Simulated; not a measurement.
# Bi2YIPt4, r2SCAN: a self-consistent calculation at fixed positions

Program: an electronic-structure code (development build), plane waves with its own PAW datasets. The cell is a known structure type with other elements put in, at an estimated volume. It was generated, and needn't be a real material.

## Input

Lengths are in Å, energies in eV and positions fractional. Keys for the starting density, mixing and convergence are left out.

```yaml
crystal:
  lattice:
    - [4.171374, 0.0, 0.0]
    - [0.0, 4.171374, 0.0]
    - [0.0, 0.0, 10.222687]
  atoms:
    - { symbol: Bi, position: [0.5, 0.5, 0.7414] }
    - { symbol: Bi, position: [0.5, 0.5, 0.2586] }
    - { symbol: "Y", position: [0.0, 0.0, 0.0] }
    - { symbol: I, position: [0.0, 0.0, 0.5] }
    - { symbol: Pt, position: [0.5, 0.0, 0.858] }
    - { symbol: Pt, position: [0.0, 0.5, 0.858] }
    - { symbol: Pt, position: [0.5, 0.0, 0.142] }
    - { symbol: Pt, position: [0.0, 0.5, 0.142] }
kpoints:
  mp_grid: { grid: [4, 4, 2], shift: [0.5, 0.5, 0.0] }
magnetization:
  spin_polarized: false
scf:
  occupations: { method: gaussian, width: 0.117 }
  lower_state_search: "off"
hamiltonian:
  pseudopotentials: { kind: paw }
  xc: r2scan
basis:
  ecutwfc: 500
```

## Result

- Free energy: -86351.2158 eV per cell, -10793.9020 eV per atom (its zero depends on the PAW datasets)
- Energy extrapolated to zero smearing: -86351.1880 eV per cell
- Valence electrons: 130
- k-points at the start of the run: 6
- Spin: not polarised

Electrons near each atom are the smooth valence density's integral over a sphere (radii in Å: Bi 1.40, Y 1.40, I 1.40, Pt 1.40). The spheres may overlap, only waves up to 11 Å⁻¹ are summed, and the values aren't ionic charges.

| Atom | Electrons |
|---|---|
| Bi 1 | 13.53 |
| Bi 2 | 13.53 |
| Y 3 | 9.91 |
| I 4 | 15.04 |
| Pt 5 | 17.59 |
| Pt 6 | 17.59 |
| Pt 7 | 17.59 |
| Pt 8 | 17.59 |

Long-wave Fourier components of the smooth valence density, as its integral over the cell times exp(-iG·r), in electrons:

| h k l | d, Å | Re | Im |
|---|---|---|---|
| 0 0 1 | 10.223 | 35.5 | 0.00 |
| 0 0 2 | 5.111 | -13.5 | 0.00 |
| 0 1 0 | 4.171 | -0.75 | 0.00 |
| 1 0 0 | 4.171 | -0.75 | 0.00 |
| 0 1 1 | 3.862 | -4.30 | 0.00 |
| 0 1 -1 | 3.862 | -4.30 | 0.00 |
| 1 0 1 | 3.862 | -4.30 | 0.00 |
| 1 0 -1 | 3.862 | -4.30 | 0.00 |
| 0 0 3 | 3.408 | -45.6 | 0.00 |
| 0 1 2 | 3.232 | 33.4 | 0.00 |
| 0 1 -2 | 3.232 | 33.4 | 0.00 |
| 1 0 2 | 3.232 | 33.4 | 0.00 |
| 1 0 -2 | 3.232 | 33.4 | 0.00 |
| 1 1 0 | 2.950 | -12.3 | 0.00 |

This state isn't known to be the ground state.
